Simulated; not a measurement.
# Na4Ag4O4, r2SCAN: a self-consistent calculation at fixed positions

Program: an electronic-structure code (development build), plane waves with its own PAW datasets. The cell is a slab in vacuum. It was generated, and needn't be a real material.

## Input

Lengths are in Å, energies in eV and positions fractional. Keys for the starting density, mixing and convergence are left out.

```yaml
crystal:
  lattice:
    - [7.142095, 0.0, 0.0]
    - [-0.774201, -7.208275, 0.0]
    - [0.0, 0.0, 11.471115]
  atoms:
    - { symbol: Na, position: [0.067983, 0.249994, 0.169345] }
    - { symbol: Na, position: [0.722236, 0.310975, 0.275804] }
    - { symbol: Na, position: [0.766175, 0.902005, 0.130935] }
    - { symbol: Na, position: [0.149189, 0.845903, 0.020145] }
    - { symbol: Ag, position: [0.04644, 0.643514, 0.284923] }
    - { symbol: Ag, position: [0.51199, 0.18915, 0.018118] }
    - { symbol: Ag, position: [0.831706, 0.525272, 0.012129] }
    - { symbol: Ag, position: [0.405426, 0.007953, 0.282285] }
    - { symbol: O, position: [0.615176, 0.985947, 0.335937] }
    - { symbol: O, position: [0.032469, 0.870577, 0.251823] }
    - { symbol: O, position: [0.992506, 0.379649, 0.362985] }
    - { symbol: O, position: [0.792059, 0.213318, 0.078975] }
kpoints:
  mp_grid: { grid: [3, 3, 1], shift: [0.0, 0.0, 0.0] }
magnetization:
  spin_polarized: false
scf:
  occupations: { method: fermi_dirac }
  lower_state_search: "off"
hamiltonian:
  pseudopotentials: { kind: paw }
  xc: r2scan
basis:
  ecutwfc: 500
```

## Result

- Free energy: -38631.0971 eV per cell, -3219.2581 eV per atom (its zero depends on the PAW datasets)
- Energy extrapolated to zero smearing: -38630.9134 eV per cell
- Valence electrons: 136
- k-points at the start of the run: 5
- Spin: not polarised

Electrons near each atom are the smooth valence density's integral over a sphere (radii in Å: Na 1.40, Ag 1.40, O 0.95). The spheres may overlap, only waves up to 11 Å⁻¹ are summed, and the values aren't ionic charges.

| Atom | Electrons |
|---|---|
| Na 1 | 8.29 |
| Na 2 | 8.36 |
| Na 3 | 8.29 |
| Na 4 | 8.14 |
| Ag 5 | 18.69 |
| Ag 6 | 17.95 |
| Ag 7 | 17.88 |
| Ag 8 | 18.75 |
| O 9 | 5.76 |
| O 10 | 5.70 |
| O 11 | 5.45 |
| O 12 | 5.55 |

Long-wave Fourier components of the smooth valence density, as its integral over the cell times exp(-iG·r), in electrons:

| h k l | d, Å | Re | Im |
|---|---|---|---|
| 0 0 1 | 11.471 | 44.1 | -81.6 |
| 0 1 0 | 7.208 | 11.1 | -10.2 |
| 1 0 0 | 7.101 | 14.1 | 17.0 |
| 0 1 1 | 6.103 | -1.91 | -26.0 |
| 0 1 -1 | 6.103 | -0.51 | 3.26 |
| 1 0 1 | 6.038 | 1.70 | 3.91 |
| 1 0 -1 | 6.038 | -2.61 | 32.2 |
| 0 0 2 | 5.736 | -8.24 | -1.05 |
| 1 -1 0 | 5.353 | -50.8 | -42.1 |
| 1 -1 1 | 4.851 | -16.2 | 5.97 |
| 1 -1 -1 | 4.851 | 9.49 | -59.5 |
| 1 1 0 | 4.809 | -24.4 | 9.93 |
| 0 1 2 | 4.488 | -20.9 | -17.4 |
| 0 1 -2 | 4.488 | -6.56 | -6.90 |

This state isn't known to be the ground state.
